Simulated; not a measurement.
# Ru4InGe4Ni2, r2SCAN: a self-consistent calculation at fixed positions

Program: an electronic-structure code (development build), plane waves with its own PAW datasets. The cell is a slab in vacuum. It was generated, and needn't be a real material.

## Input

Lengths are in Å, energies in eV and positions fractional. Keys for the starting density, mixing and convergence are left out.

```yaml
crystal:
  lattice:
    - [7.236875, 0.0, 0.0]
    - [1.951885, 6.045237, 0.0]
    - [0.0, 0.0, 11.772994]
  atoms:
    - { symbol: Ru, position: [0.669343, 0.417392, 0.286612], spin: 2.0 }
    - { symbol: Ru, position: [0.16639, 0.632611, 0.037967], spin: 2.0 }
    - { symbol: Ru, position: [0.567228, 0.96851, 0.260064], spin: 2.0 }
    - { symbol: Ru, position: [0.266633, 0.047607, 0.046473], spin: 2.0 }
    - { symbol: In, position: [0.890406, 0.038713, 0.167117] }
    - { symbol: Ge, position: [0.295863, 0.771371, 0.218499] }
    - { symbol: Ge, position: [0.551963, 0.272682, 0.103519] }
    - { symbol: Ge, position: [0.045175, 0.3694, 0.169579] }
    - { symbol: Ge, position: [0.788686, 0.673008, 0.151477] }
    - { symbol: Ni, position: [0.324914, 0.408375, 0.237556], spin: 2.0 }
    - { symbol: Ni, position: [0.515961, 0.663377, 0.086366], spin: 2.0 }
kpoints:
  mp_grid: { grid: [3, 3, 1], shift: [0.5, 0.0, 0.0] }
magnetization:
  spin_polarized: true
scf:
  occupations: { method: fermi_dirac, width: 0.0131 }
hamiltonian:
  pseudopotentials: { kind: paw }
  xc: r2scan
basis:
  ecutwfc: 500
```

## Result

- Free energy: -58064.1483 eV per cell, -5278.5589 eV per atom (its zero depends on the PAW datasets)
- Energy extrapolated to zero smearing: -58064.1467 eV per cell
- Valence electrons: 169
- k-points at the start of the run: 5
- Spin: collinear
- Total spin moment of the cell: about 7.2 μB

Electrons near each atom are the smooth valence density's integral over a sphere (radii in Å: Ru 1.40, In 1.40, Ge 1.40, Ni 1.38). The spheres may overlap, only waves up to 11 Å⁻¹ are summed, and the values aren't ionic charges. The spin moments are the program's own, from other spheres that don't overlap.

| Atom | Electrons | Spin moment, μB |
|---|---|---|
| Ru 1 | 14.87 | 1.44 |
| Ru 2 | 14.82 | 1.63 |
| Ru 3 | 14.92 | 1.22 |
| Ru 4 | 14.75 | 1.85 |
| In 5 | 11.61 | -0.02 |
| Ge 6 | 13.22 | -0.02 |
| Ge 7 | 13.13 | -0.01 |
| Ge 8 | 13.27 | -0.01 |
| Ge 9 | 13.49 | -0.01 |
| Ni 10 | 17.88 | 0.19 |
| Ni 11 | 18.01 | 0.25 |

Long-wave Fourier components of the smooth valence density, as its integral over the cell times exp(-iG·r), in electrons:

| h k l | d, Å | Re | Im |
|---|---|---|---|
| 0 0 1 | 11.773 | 75.8 | -120 |
| 1 0 0 | 6.887 | -30.6 | -13.7 |
| 0 1 0 | 6.045 | -20.8 | 6.53 |
| 1 0 1 | 5.944 | -5.20 | 6.38 |
| 1 0 -1 | 5.944 | -5.74 | -42.4 |
| 0 0 2 | 5.886 | -35.5 | -72.2 |
| 1 1 0 | 5.448 | 6.45 | -0.70 |
| 0 1 1 | 5.378 | -7.20 | 29.0 |
| 0 1 -1 | 5.378 | -5.30 | -5.14 |
| 1 1 1 | 4.944 | 4.54 | -7.25 |
| 1 1 -1 | 4.944 | 0.30 | -1.15 |
| 1 0 2 | 4.475 | 4.92 | -12.5 |
| 1 0 -2 | 4.475 | 16.3 | -16.3 |
| 0 1 2 | 4.217 | 17.5 | 19.4 |

This state isn't known to be the ground state.
